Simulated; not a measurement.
# Na2Ge2Al2, LDA: a self-consistent calculation at fixed positions

Program: an electronic-structure code (development build), plane waves with its own PAW datasets. The cell matches entry 7221266 of the Crystallography Open Database, at 1.026 times its volume per atom.

## Input

Lengths are in Å, energies in eV and positions fractional. Keys for the starting density, mixing and convergence are left out.

```yaml
crystal:
  lattice:
    - [4.200209, 0.0, 0.0]
    - [0.0, 4.200209, 0.0]
    - [0.0, 0.0, 7.491583]
  atoms:
    - { symbol: Na, position: [0.25, 0.25, 0.618] }
    - { symbol: Na, position: [0.75, 0.75, 0.382] }
    - { symbol: Ge, position: [0.25, 0.25, 0.217] }
    - { symbol: Ge, position: [0.75, 0.75, 0.783] }
    - { symbol: Al, position: [0.75, 0.25, 0.0] }
    - { symbol: Al, position: [0.25, 0.75, 0.0] }
kpoints:
  mp_grid: { grid: [4, 4, 3], shift: [0.5, 0.5, 0.0] }
magnetization:
  spin_polarized: false
scf:
  occupations: { method: fermi_dirac, width: 0.108 }
  lower_state_search: "off"
hamiltonian:
  pseudopotentials: { kind: paw }
  xc: lda
basis:
  ecutwfc: 420
```

## Result

- Free energy: -12391.6904 eV per cell, -2065.2817 eV per atom (its zero depends on the PAW datasets)
- Energy extrapolated to zero smearing: -12391.6827 eV per cell
- Valence electrons: 52
- k-points at the start of the run: 6
- Spin: not polarised

Electrons near each atom are the smooth valence density's integral over a sphere (radii in Å: Na 1.40, Ge 1.40, Al 1.40). The spheres may overlap, only waves up to 11 Å⁻¹ are summed, and the values aren't ionic charges.

| Atom | Electrons |
|---|---|
| Na 1 | 8.26 |
| Na 2 | 8.26 |
| Ge 3 | 13.00 |
| Ge 4 | 13.00 |
| Al 5 | 2.07 |
| Al 6 | 2.07 |

Long-wave Fourier components of the smooth valence density, as its integral over the cell times exp(-iG·r), in electrons:

| h k l | d, Å | Re | Im |
|---|---|---|---|
| 0 0 1 | 7.492 | -2.33 | 0.00 |
| 0 0 2 | 3.746 | -16.8 | 0.00 |
| 0 1 1 | 3.664 | -11.5 | 0.00 |
| 0 1 -1 | 3.664 | 11.5 | 0.00 |
| 1 0 1 | 3.664 | -11.5 | 0.00 |
| 1 0 -1 | 3.664 | 11.5 | 0.00 |
| 1 1 0 | 2.970 | -31.6 | 0.00 |
| 1 -1 0 | 2.970 | 31.6 | 0.00 |
| 0 1 2 | 2.796 | -20.3 | 0.00 |
| 0 1 -2 | 2.796 | 20.3 | 0.00 |
| 1 0 2 | 2.796 | -20.3 | 0.00 |
| 1 0 -2 | 2.796 | 20.3 | 0.00 |
| 1 1 1 | 2.761 | 6.31 | 0.00 |
| 1 1 -1 | 2.761 | 6.31 | 0.00 |

This state isn't known to be the ground state.
